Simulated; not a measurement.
# Zn2Sb2Eu, r2SCAN: a self-consistent calculation at fixed positions

Program: an electronic-structure code (development build), plane waves with its own PAW datasets. The cell is a known structure type with other elements put in, at an estimated volume. It was generated, and needn't be a real material.

## Input

Lengths are in Å, energies in eV and positions fractional. Keys for the starting density, mixing and convergence are left out.

```yaml
crystal:
  lattice:
    - [4.673908, 0.0, 0.0]
    - [-2.336954, 4.047724, 0.0]
    - [0.0, 0.0, 7.689301]
  atoms:
    - { symbol: Zn, position: [0.3333, 0.6667, 0.6308] }
    - { symbol: Zn, position: [0.6667, 0.3333, 0.3692] }
    - { symbol: Sb, position: [0.6667, 0.3333, 0.7471] }
    - { symbol: Sb, position: [0.3333, 0.6667, 0.2529] }
    - { symbol: Eu, position: [0.0, 0.0, 0.0] }
kpoints:
  mp_grid: { grid: [5, 5, 3], shift: [0.0, 0.0, 0.0] }
magnetization:
  spin_polarized: false
scf:
  occupations: { method: fermi_dirac }
hamiltonian:
  pseudopotentials: { kind: paw }
  xc: r2scan
basis:
  ecutwfc: 500
```

## Result

- Free energy: -28424.8429 eV per cell, -5684.9686 eV per atom (its zero depends on the PAW datasets)
- Energy extrapolated to zero smearing: -28424.7606 eV per cell
- Valence electrons: 71
- k-points at the start of the run: 24
- Spin: not polarised

Electrons near each atom are the smooth valence density's integral over a sphere (radii in Å: Zn 1.40, Sb 1.40, Eu 1.40). The spheres may overlap, only waves up to 11 Å⁻¹ are summed, and the values aren't ionic charges.

| Atom | Electrons |
|---|---|
| Zn 1 | 10.99 |
| Zn 2 | 10.99 |
| Sb 3 | 13.18 |
| Sb 4 | 13.18 |
| Eu 5 | 14.65 |

Long-wave Fourier components of the smooth valence density, as its integral over the cell times exp(-iG·r), in electrons:

| h k l | d, Å | Re | Im |
|---|---|---|---|
| 0 0 1 | 7.689 | -0.61 | 0.00 |
| 0 1 0 | 4.048 | -8.71 | 0.00 |
| 1 0 0 | 4.048 | -8.71 | 0.00 |
| 1 -1 0 | 4.048 | -8.73 | 0.00 |
| 0 0 2 | 3.845 | -11.1 | 0.00 |
| 0 1 1 | 3.582 | 23.4 | 0.00 |
| 0 1 -1 | 3.582 | 11.4 | 0.00 |
| 1 0 1 | 3.582 | 11.4 | 0.00 |
| 1 0 -1 | 3.582 | 23.4 | 0.00 |
| 1 -1 1 | 3.582 | 23.4 | 0.00 |
| 1 -1 -1 | 3.582 | 11.5 | 0.00 |
| 0 1 2 | 2.788 | 31.4 | 0.00 |
| 0 1 -2 | 2.788 | 4.52 | 0.00 |
| 1 0 2 | 2.788 | 4.52 | 0.00 |

This state isn't known to be the ground state.
